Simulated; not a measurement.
# O2Cu2Cl2, r2SCAN: a self-consistent calculation at fixed positions

Program: an electronic-structure code (development build), plane waves with its own PAW datasets. The cell is a known structure type with other elements put in, at an estimated volume. It was generated, and needn't be a real material.

## Input

Lengths are in Å, energies in eV and positions fractional. Keys for the starting density, mixing and convergence are left out.

```yaml
crystal:
  lattice:
    - [5.15951855, 0.0, 0.0]
    - [2.57975977, -4.47729733, 0.0]
    - [0.0, 0.0, -4.44843396]
  atoms:
    - { symbol: O, position: [0.8739, 0.2522, 0.75] }
    - { symbol: O, position: [0.1261, 0.7478, 0.25] }
    - { symbol: Cu, position: [0.0, 0.0, 0.0] }
    - { symbol: Cu, position: [0.0, 0.0, 0.5] }
    - { symbol: Cl, position: [0.3285, 0.343, 0.75] }
    - { symbol: Cl, position: [0.6715, 0.657, 0.25] }
kpoints:
  mp_grid: { grid: [4, 4, 4], shift: [0.0, 0.5, 0.0] }
magnetization:
  spin_polarized: false
scf:
  occupations: { method: fermi_dirac }
  lower_state_search: "off"
hamiltonian:
  pseudopotentials: { kind: paw }
  xc: r2scan
basis:
  ecutwfc: 500
```

## Result

- Free energy: -16558.3417 eV per cell, -2759.7236 eV per atom (its zero depends on the PAW datasets)
- Energy extrapolated to zero smearing: -16558.2688 eV per cell
- Valence electrons: 64
- k-points at the start of the run: 18
- Spin: not polarised

Electrons near each atom are the smooth valence density's integral over a sphere (radii in Å: O 0.95, Cu 1.40, Cl 1.28). The spheres may overlap, only waves up to 11 Å⁻¹ are summed, and the values aren't ionic charges.

| Atom | Electrons |
|---|---|
| O 1 | 5.94 |
| O 2 | 5.94 |
| Cu 3 | 20.82 |
| Cu 4 | 20.82 |
| Cl 5 | 5.99 |
| Cl 6 | 5.99 |

Long-wave Fourier components of the smooth valence density, as its integral over the cell times exp(-iG·r), in electrons:

| h k l | d, Å | Re | Im |
|---|---|---|---|
| 0 1 0 | 4.477 | 27.0 | 0.00 |
| 1 1 0 | 4.471 | 35.3 | 0.00 |
| 1 0 0 | 4.471 | 35.3 | 0.00 |
| 0 1 1 | 3.156 | 15.1 | 0.00 |
| 0 1 -1 | 3.156 | -15.1 | 0.00 |
| 1 2 0 | 2.584 | 26.5 | 0.00 |
| 1 -1 0 | 2.584 | 26.5 | 0.00 |
| 2 1 0 | 2.580 | 40.4 | 0.00 |
| 0 2 0 | 2.239 | 16.4 | 0.00 |
| 2 2 0 | 2.235 | 22.4 | 0.00 |
| 2 0 0 | 2.235 | 22.4 | 0.00 |
| 1 2 1 | 2.234 | 5.03 | 0.00 |
| 1 2 -1 | 2.234 | -5.03 | 0.00 |
| 1 -1 1 | 2.234 | -5.03 | 0.00 |

This state isn't known to be the ground state.
